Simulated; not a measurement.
# Bi4Cu4, PBE: a self-consistent calculation at fixed positions

Program: an electronic-structure code (development build), plane waves with its own PAW datasets. The cell is strained, with displaced atoms. It was generated, and needn't be a real material.

## Input

Lengths are in Å, energies in eV and positions fractional. Keys for the starting density, mixing and convergence are left out.

```yaml
crystal:
  lattice:
    - [5.215701, -0.000886, -0.072457]
    - [-0.000723, 4.023687, -0.029224]
    - [-0.109846, -0.054337, 7.723466]
  atoms:
    - { symbol: Bi, position: [0.262382, 0.521841, 0.175976] }
    - { symbol: Bi, position: [0.730231, 0.488496, 0.824934] }
    - { symbol: Cu, position: [0.230324, 0.984771, 0.413422] }
    - { symbol: Cu, position: [0.737993, 0.996405, 0.585421] }
    - { symbol: Bi, position: [0.21138, 0.977453, 0.757798] }
    - { symbol: Bi, position: [0.740877, 0.033529, 0.220948] }
    - { symbol: Cu, position: [0.982344, 0.477637, 0.49054] }
    - { symbol: Cu, position: [0.477989, 0.511753, 0.494873] }
kpoints:
  mp_grid: { grid: [4, 5, 3], shift: [0.0, 0.0, 0.0] }
magnetization:
  spin_polarized: false
scf:
  occupations: { method: fermi_dirac }
  lower_state_search: "off"
hamiltonian:
  pseudopotentials: { kind: paw }
  xc: pbe
basis:
  ecutwfc: 420
```

## Result

- Free energy: -76085.8316 eV per cell, -9510.7290 eV per atom (its zero depends on the PAW datasets)
- Energy extrapolated to zero smearing: -76085.7808 eV per cell
- Valence electrons: 136
- k-points at the start of the run: 31
- Spin: not polarised

Electrons near each atom are the smooth valence density's integral over a sphere (radii in Å: Bi 1.40, Cu 1.40). The spheres may overlap, only waves up to 11 Å⁻¹ are summed, and the values aren't ionic charges.

| Atom | Electrons |
|---|---|
| Bi 1 | 12.93 |
| Bi 2 | 12.85 |
| Cu 3 | 18.81 |
| Cu 4 | 18.75 |
| Bi 5 | 12.87 |
| Bi 6 | 12.82 |
| Cu 7 | 18.69 |
| Cu 8 | 18.74 |

Long-wave Fourier components of the smooth valence density, as the integral over the cell of the density times exp(-iG·r), in electrons:

| h k l | d, Å | Re | Im |
|---|---|---|---|
| 0 0 1 | 7.721 | -52.2 | -1.60 |
| 1 0 0 | 5.214 | 0.66 | -0.13 |
| 1 0 -1 | 4.378 | 13.4 | 1.18 |
| 1 0 1 | 4.266 | -16.6 | 2.33 |
| 0 1 0 | 4.023 | -0.12 | 0.81 |
| 0 0 2 | 3.860 | 16.2 | 0.56 |
| 0 1 -1 | 3.589 | -1.01 | -2.17 |
| 0 1 1 | 3.547 | -2.92 | 1.01 |
| 1 -1 0 | 3.186 | -2.14 | 3.32 |
| 1 1 0 | 3.184 | 10.1 | -1.99 |
| 1 0 -2 | 3.145 | -16.7 | -3.30 |
| 1 0 2 | 3.062 | 16.2 | 3.59 |
| 1 1 -1 | 2.974 | -13.7 | 3.76 |
| 1 -1 -1 | 2.951 | -13.8 | -5.95 |

This state isn't known to be the ground state.
